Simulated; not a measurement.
# Cs2TiKCl6, LDA with spin-orbit coupling: a self-consistent calculation at fixed positions

Program: an electronic-structure code (development build), plane waves with its own PAW datasets. The cell is a known structure type with other elements put in, at an estimated volume. It was generated, and needn't be a real material.

## Input

Lengths are in Å, energies in eV and positions fractional. Keys for the starting density, mixing and convergence are left out.

```yaml
crystal:
  lattice:
    - [0.0, 5.22144, 5.22144]
    - [5.22144, 0.0, 5.22144]
    - [5.22144, 5.22144, 0.0]
  atoms:
    - { symbol: Cs, position: [0.25, 0.25, 0.25] }
    - { symbol: Cs, position: [0.75, 0.75, 0.75] }
    - { symbol: Ti, position: [0.0, 0.0, 0.0] }
    - { symbol: K, position: [0.5, 0.5, 0.5] }
    - { symbol: Cl, position: [0.784, 0.216, 0.216] }
    - { symbol: Cl, position: [0.216, 0.784, 0.216] }
    - { symbol: Cl, position: [0.216, 0.784, 0.784] }
    - { symbol: Cl, position: [0.784, 0.216, 0.784] }
    - { symbol: Cl, position: [0.216, 0.216, 0.784] }
    - { symbol: Cl, position: [0.784, 0.784, 0.216] }
kpoints:
  mp_grid: { grid: [3, 3, 3], shift: [0.0, 0.0, 0.0] }
magnetization:
  noncollinear: true
  spin_orbit: true
scf:
  occupations: { method: fermi_dirac }
hamiltonian:
  pseudopotentials: { kind: paw_fr }
  xc: lda
basis:
  ecutwfc: 420
```

## Result

- Free energy: -21247.4600 eV per cell, -2124.7460 eV per atom (its zero depends on the PAW datasets)
- Energy extrapolated to zero smearing: -21247.3490 eV per cell
- Valence electrons: 81
- k-points at the start of the run: 4
- Spin: spinor wavefunctions, with every site's spin moment under 0.01 μB

Electrons near each atom are the smooth valence density's integral over a sphere (radii in Å: Cs 1.40, Ti 1.40, K 1.40, Cl 1.28). The spheres may overlap, only waves up to 11 Å⁻¹ are summed, and the values aren't ionic charges.

| Atom | Electrons |
|---|---|
| Cs 1 | 6.66 |
| Cs 2 | 6.66 |
| Ti 3 | 11.67 |
| K 4 | 7.88 |
| Cl 5 | 6.28 |
| Cl 6 | 6.28 |
| Cl 7 | 6.28 |
| Cl 8 | 6.28 |
| Cl 9 | 6.28 |
| Cl 10 | 6.28 |

Long-wave Fourier components of the smooth valence density, as its integral over the cell times exp(-iG·r), in electrons:

| h k l | d, Å | Re | Im |
|---|---|---|---|
| 0 0 1 | 6.029 | 10.4 | 0.00 |
| 0 1 0 | 6.029 | 10.4 | 0.00 |
| 1 0 0 | 6.029 | 10.4 | 0.00 |
| 1 1 1 | 6.029 | 10.4 | 0.00 |
| 0 1 1 | 5.221 | 17.2 | 0.00 |
| 1 0 1 | 5.221 | 17.2 | 0.00 |
| 1 1 0 | 5.221 | 17.2 | 0.00 |
| 0 1 -1 | 3.692 | 15.3 | 0.00 |
| 1 0 -1 | 3.692 | 15.3 | 0.00 |
| 1 1 2 | 3.692 | 15.3 | 0.00 |
| 1 2 1 | 3.692 | 15.3 | 0.00 |
| 1 -1 0 | 3.692 | 15.3 | 0.00 |
| 2 1 1 | 3.692 | 15.3 | 0.00 |
| 0 1 2 | 3.149 | 0.94 | 0.00 |

A later search on this cell and these settings reached a lower state, so the state above isn't the ground state.
